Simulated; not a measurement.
# Tm2Cl4, PBE: a self-consistent calculation at fixed positions

Program: an electronic-structure code (development build), plane waves with its own PAW datasets. The cell is a known structure type with other elements put in, at an estimated volume. It was generated, and needn't be a real material.

## Input

Lengths are in Å, energies in eV and positions fractional. Keys for the starting density, mixing and convergence are left out.

```yaml
crystal:
  lattice:
    - [3.33662225, 3.33662225, 0.0]
    - [-3.33662225, 3.33662225, 0.0]
    - [0.0, 0.0, 6.6732445]
  atoms:
    - { symbol: Tm, position: [0.0, 0.0, 0.0], spin: 1.0 }
    - { symbol: Tm, position: [0.5, 0.5, 0.5], spin: 1.0 }
    - { symbol: Cl, position: [0.5, 0.0, 0.25] }
    - { symbol: Cl, position: [0.0, 0.5, 0.75] }
    - { symbol: Cl, position: [0.5, 0.0, 0.75] }
    - { symbol: Cl, position: [0.0, 0.5, 0.25] }
kpoints:
  mp_grid: { grid: [4, 4, 3], shift: [0.5, 0.5, 0.5] }
magnetization:
  spin_polarized: true
scf:
  occupations: { method: gaussian, width: 0.0242 }
hamiltonian:
  pseudopotentials: { kind: paw }
  xc: pbe
basis:
  ecutwfc: 420
```

## Result

- Free energy: -30154.3536 eV per cell, -5025.7256 eV per atom (its zero depends on the PAW datasets)
- Energy extrapolated to zero smearing: -30154.3536 eV per cell
- Valence electrons: 74
- k-points at the start of the run: 6
- Spin: collinear
- Total spin moment of the cell: about 2.0 μB

Electrons near each atom are the smooth valence density's integral over a sphere (radii in Å: Tm 1.40, Cl 1.28). The spheres may overlap, only waves up to 11 Å⁻¹ are summed, and the values aren't ionic charges. The spin moments are the program's own, from other spheres that don't overlap.

| Atom | Electrons | Spin moment, μB |
|---|---|---|
| Tm 1 | 20.86 | 1.01 |
| Tm 2 | 20.86 | 1.01 |
| Cl 3 | 6.28 | 0.00 |
| Cl 4 | 6.28 | 0.00 |
| Cl 5 | 6.28 | 0.00 |
| Cl 6 | 6.28 | 0.00 |

Long-wave Fourier components of the smooth valence density, as the integral over the cell of the density times exp(-iG·r), in electrons:

| h k l | d, Å | Re | Im |
|---|---|---|---|
| 0 1 1 | 3.853 | 35.7 | 0.00 |
| 0 1 -1 | 3.853 | 35.7 | 0.00 |
| 1 0 1 | 3.853 | 35.7 | 0.00 |
| 1 0 -1 | 3.853 | 35.7 | 0.00 |
| 1 1 0 | 3.337 | 17.3 | 0.00 |
| 0 0 2 | 3.337 | 17.3 | 0.00 |
| 1 -1 0 | 3.337 | 17.3 | 0.00 |
| 0 2 0 | 2.359 | 36.3 | 0.00 |
| 1 1 2 | 2.359 | 36.3 | 0.00 |
| 1 1 -2 | 2.359 | 36.3 | 0.00 |
| 1 -1 2 | 2.359 | 36.3 | 0.00 |
| 1 -1 -2 | 2.359 | 36.3 | 0.00 |
| 2 0 0 | 2.359 | 36.3 | 0.00 |
| 0 1 3 | 2.012 | 23.7 | 0.00 |

This state isn't known to be the ground state. An open f shell has many self-consistent states, and a run often ends in a higher one.
